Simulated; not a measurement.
# Cu2Ga2S4, a composed functional: a self-consistent calculation at fixed positions

Program: an electronic-structure code (development build), plane waves with its own PAW datasets. The cell is strained, with displaced atoms. It was generated, and needn't be a real material.

## Input

Lengths are in Å, energies in eV and positions fractional. Keys for the starting density, mixing and convergence are left out.

```yaml
crystal:
  lattice:
    - [-0.012098, 5.538795, 0.003301]
    - [5.533663, -0.012098, 0.005377]
    - [2.755517, 2.760116, -5.403856]
  atoms:
    - { symbol: Cu, position: [0.001718, 0.990079, 0.000927] }
    - { symbol: Cu, position: [0.754533, 0.26025, 0.507154] }
    - { symbol: Ga, position: [0.503617, 0.503921, 0.990208] }
    - { symbol: Ga, position: [0.253684, 0.755553, 0.498183] }
    - { symbol: S, position: [0.378536, 0.419083, 0.729641] }
    - { symbol: S, position: [0.592727, 0.126954, 0.254768] }
    - { symbol: S, position: [0.882111, 0.856699, 0.751099] }
    - { symbol: S, position: [0.143571, 0.608587, 0.25964] }
kpoints:
  mp_grid: { grid: [2, 2, 2], shift: [0, 0, 0] }
magnetization:
  spin_polarized: false
scf:
  occupations: { method: gaussian, width: 0.0628 }
hamiltonian:
  pseudopotentials: { kind: paw }
  xc:
    exchange: pbe
    correlation: pbe
    exx: { coeff: 0.348, omega: 0.298 }
basis:
  ecutwfc: 420
```

## Result

The hybrid ran on the mesh above. Its free energy and density were then corrected to a 4×4×4 mesh, by adding the change that a PBE run showed between the two meshes.

- Free energy: -24431.4954 eV per cell, -3053.9369 eV per atom (its zero depends on the PAW datasets)
- Valence electrons: 88
- k-points at the start of the run: 8
- Spin: not polarised

Electrons near each atom are the smooth valence density's integral over a sphere (radii in Å: Cu 1.40, Ga 1.40, S 1.32). The spheres may overlap, only waves up to 11 Å⁻¹ are summed, and the values aren't ionic charges.

| Atom | Electrons |
|---|---|
| Cu 1 | 18.34 |
| Cu 2 | 18.44 |
| Ga 3 | 12.14 |
| Ga 4 | 12.32 |
| S 5 | 5.47 |
| S 6 | 5.42 |
| S 7 | 5.43 |
| S 8 | 5.43 |

Long-wave Fourier components of the smooth valence density, as the integral over the cell of the density times exp(-iG·r), in electrons:

| h k l | d, Å | Re | Im |
|---|---|---|---|
| 0 0 1 | 5.408 | -1.01 | 1.19 |
| 1 0 0 | 4.932 | 5.45 | 5.03 |
| 0 1 0 | 4.930 | 3.89 | -3.78 |
| 1 0 1 | 4.928 | 4.38 | -5.13 |
| 0 1 1 | 4.923 | 6.59 | 6.04 |
| 1 -1 0 | 3.923 | -0.02 | -1.49 |
| 1 1 1 | 3.906 | 0.15 | 4.30 |
| 1 -1 1 | 3.176 | 48.1 | 10.7 |
| 1 -1 -1 | 3.175 | 48.6 | -11.8 |
| 1 1 0 | 3.170 | 48.5 | 9.79 |
| 1 1 2 | 3.163 | 48.2 | -13.2 |
| 0 1 -1 | 3.023 | 7.03 | 8.13 |
| 1 0 -1 | 3.023 | 7.15 | -5.36 |
| 1 0 2 | 3.020 | 7.69 | 5.59 |

This state isn't known to be the ground state.
